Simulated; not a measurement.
# Co5Tm, a composed functional: a self-consistent calculation at fixed positions

Program: an electronic-structure code (development build), plane waves with its own PAW datasets. The cell is a known structure type with other elements put in, then strained and with its atoms displaced. It was generated, and needn't be a real material.

## Input

Lengths are in Å, energies in eV and positions fractional. Keys for the starting density, mixing and convergence are left out.

```yaml
crystal:
  lattice:
    - [4.937916, -0.016482, -0.034111]
    - [-2.483232, 4.203408, -0.005409]
    - [-0.028014, -0.021304, 3.859262]
  atoms:
    - { symbol: Co, position: [0.538862, 0.009275, 0.510693] }
    - { symbol: Co, position: [0.510836, 0.495569, 0.466211] }
    - { symbol: Co, position: [0.999848, 0.49862, 0.48408] }
    - { symbol: Tm, position: [0.008663, 0.03908, 0.93508] }
    - { symbol: Co, position: [0.289631, 0.674284, 0.964709] }
    - { symbol: Co, position: [0.728803, 0.398619, 0.005769] }
kpoints:
  mp_grid: { grid: [4, 4, 5], shift: [0.5, 0.0, 0.0] }
magnetization:
  spin_polarized: false
scf:
  occupations: { method: fermi_dirac }
  lower_state_search: "off"
hamiltonian:
  pseudopotentials: { kind: paw }
  xc:
    exchange: { pbe: { weight: 1.0, kappa: 0.924, mu: 0.1341 } }
    correlation: lyp
basis:
  ecutwfc: 420
```

## Result

- Free energy: -38253.9050 eV per cell, -6375.6508 eV per atom (its zero depends on the PAW datasets)
- Energy extrapolated to zero smearing: -38253.5200 eV per cell
- Valence electrons: 108
- k-points at the start of the run: 40
- Spin: not polarised

Electrons near each atom are the smooth valence density's integral over a sphere (radii in Å: Co 1.39, Tm 1.40). The spheres may overlap, only waves up to 11 Å⁻¹ are summed, and the values aren't ionic charges.

| Atom | Electrons |
|---|---|
| Co 1 | 16.96 |
| Co 2 | 16.91 |
| Co 3 | 17.30 |
| Tm 4 | 21.05 |
| Co 5 | 17.07 |
| Co 6 | 17.18 |

Long-wave Fourier components of the smooth valence density, as its integral over the cell times exp(-iG·r), in electrons:

| h k l | d, Å | Re | Im |
|---|---|---|---|
| 1 -1 0 | 4.268 | -13.9 | 1.87 |
| 1 0 0 | 4.243 | -0.96 | 3.82 |
| 0 1 0 | 4.195 | -14.7 | -1.63 |
| 0 0 1 | 3.859 | 2.46 | 6.28 |
| 1 0 -1 | 2.880 | 17.8 | -10.1 |
| 1 -1 -1 | 2.872 | 15.0 | -3.34 |
| 0 1 -1 | 2.856 | 11.5 | -8.56 |
| 1 -1 1 | 2.853 | 7.43 | 0.63 |
| 1 0 1 | 2.830 | 24.3 | 1.98 |
| 0 1 1 | 2.825 | 8.92 | 10.7 |
| 2 -1 0 | 2.469 | 21.3 | 1.37 |
| 1 -2 0 | 2.441 | 21.8 | 17.0 |
| 1 1 0 | 2.426 | 20.9 | -6.75 |
| 2 -2 0 | 2.134 | 36.5 | -2.64 |

This state isn't known to be the ground state.
